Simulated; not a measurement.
# Co2N2, PBE +U: a self-consistent calculation at fixed positions

Program: an electronic-structure code (development build), plane waves with its own PAW datasets. The cell is a known structure type with other elements put in, at an estimated volume. It was generated, and needn't be a real material.

## Input

Lengths are in Å, energies in eV and positions fractional. Keys for the starting density, mixing and convergence are left out.

```yaml
crystal:
  lattice:
    - [4.13052439, 2.0652622, 2.0652622]
    - [2.0652622, 4.13052439, 2.0652622]
    - [2.0652622, 2.0652622, 4.13052439]
  atoms:
    - { symbol: Co, position: [0.0, 0.0, 0.0], spin: 4.0 }
    - { symbol: Co, position: [0.5, 0.5, 0.5], spin: -4.0 }
    - { symbol: "N", position: [0.25, 0.25, 0.25] }
    - { symbol: "N", position: [0.75, 0.75, 0.75] }
kpoints:
  mp_grid: { grid: [7, 7, 7], shift: [0.5, 0.5, 0.5] }
magnetization:
  spin_polarized: true
scf:
  occupations: { method: gaussian, width: 0.0474 }
hamiltonian:
  pseudopotentials: { kind: paw }
  xc: pbe
  hubbard:
    projectors: all-electron-ortho-atomic
    sites: [{ species: Co, l: d, u_eff: 6.75 }]
basis:
  ecutwfc: 420
```

## Result

- Free energy: -11012.0528 eV per cell, -2753.0132 eV per atom (its zero depends on the PAW datasets)
- Energy extrapolated to zero smearing: -11012.0525 eV per cell
- Valence electrons: 44
- k-points at the start of the run: 172 (the crystal's symmetry wasn't imposed)
- Spin: collinear
- Total spin moment of the cell: about -4.0 μB

Electrons near each atom are the smooth valence density's integral over a sphere (radii in Å: Co 1.39, N 1.02). The spheres may overlap, only waves up to 11 Å⁻¹ are summed, and the values aren't ionic charges. The spin moments are the program's own, from other spheres that don't overlap.

| Atom | Electrons | Spin moment, μB |
|---|---|---|
| Co 1 | 17.07 | -2.29 |
| Co 2 | 17.07 | -2.29 |
| N 3 | 4.92 | 0.39 |
| N 4 | 4.92 | 0.39 |

Long-wave Fourier components of the smooth valence density, as its integral over the cell times exp(-iG·r), in electrons:

| h k l | d, Å | Re | Im |
|---|---|---|---|
| 0 0 1 | 2.491 | -0.06 | 0.00 |
| 0 1 0 | 2.491 | -0.05 | 0.00 |
| 1 0 0 | 2.491 | -0.05 | 0.00 |
| 2 2 2 | 2.385 | 16.4 | 0.00 |
| 0 1 1 | 2.385 | 16.4 | 0.00 |
| 1 0 1 | 2.385 | 16.4 | 0.00 |
| 1 1 0 | 2.385 | 16.5 | 0.00 |
| 1 1 2 | 2.065 | 23.9 | 0.00 |
| 1 2 1 | 2.065 | 23.9 | 0.00 |
| 2 1 1 | 2.065 | 23.9 | 0.00 |
| 1 2 2 | 1.895 | 0.11 | 0.00 |
| 2 1 2 | 1.895 | 0.11 | 0.00 |
| 3 3 3 | 1.590 | 0.07 | 0.00 |
| 2 2 3 | 1.590 | 0.13 | 0.00 |

This state isn't known to be the ground state.
